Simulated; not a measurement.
# ScRu, PBEsol: a self-consistent calculation at fixed positions

Program: an electronic-structure code (development build), plane waves with its own PAW datasets. The cell matches entry 1523180 of the Crystallography Open Database, at 0.998 times its volume per atom.

## Input

Lengths are in Å, energies in eV and positions fractional. Keys for the starting density, mixing and convergence are left out.

```yaml
crystal:
  lattice:
    - [3.201311, 0.0, 0.0]
    - [0.0, 3.201311, 0.0]
    - [0.0, 0.0, 3.201311]
  atoms:
    - { symbol: Sc, position: [0.5, 0.5, 0.5] }
    - { symbol: Ru, position: [0.0, 0.0, 0.0] }
kpoints:
  mp_grid: { grid: [6, 6, 6], shift: [0.0, 0.0, 0.0] }
magnetization:
  spin_polarized: false
scf:
  occupations: { method: fermi_dirac }
  lower_state_search: "off"
hamiltonian:
  pseudopotentials: { kind: paw }
  xc: pbesol
basis:
  ecutwfc: 420
```

## Result

- Free energy: -7928.9566 eV per cell, -3964.4783 eV per atom (its zero depends on the PAW datasets)
- Energy extrapolated to zero smearing: -7928.9352 eV per cell
- Valence electrons: 27
- k-points at the start of the run: 20
- Spin: not polarised

Electrons near each atom are the smooth valence density's integral over a sphere (radii in Å: Sc 1.40, Ru 1.40). The spheres may overlap, only waves up to 11 Å⁻¹ are summed, and the values aren't ionic charges.

| Atom | Electrons |
|---|---|
| Sc 1 | 9.87 |
| Ru 2 | 15.18 |

Long-wave Fourier components of the smooth valence density, as its integral over the cell times exp(-iG·r), in electrons:

| h k l | d, Å | Re | Im |
|---|---|---|---|
| 0 0 1 | 3.201 | 3.55 | 0.00 |
| 0 1 0 | 3.201 | 3.55 | 0.00 |
| 1 0 0 | 3.201 | 3.55 | 0.00 |
| 0 1 1 | 2.264 | 11.7 | 0.00 |
| 0 1 -1 | 2.264 | 11.7 | 0.00 |
| 1 0 1 | 2.264 | 11.7 | 0.00 |
| 1 0 -1 | 2.264 | 11.7 | 0.00 |
| 1 1 0 | 2.264 | 11.7 | 0.00 |
| 1 -1 0 | 2.264 | 11.7 | 0.00 |
| 1 1 1 | 1.848 | 1.36 | 0.00 |
| 1 1 -1 | 1.848 | 1.36 | 0.00 |
| 1 -1 1 | 1.848 | 1.36 | 0.00 |
| 1 -1 -1 | 1.848 | 1.36 | 0.00 |
| 0 0 2 | 1.601 | 6.37 | 0.00 |

This state isn't known to be the ground state.
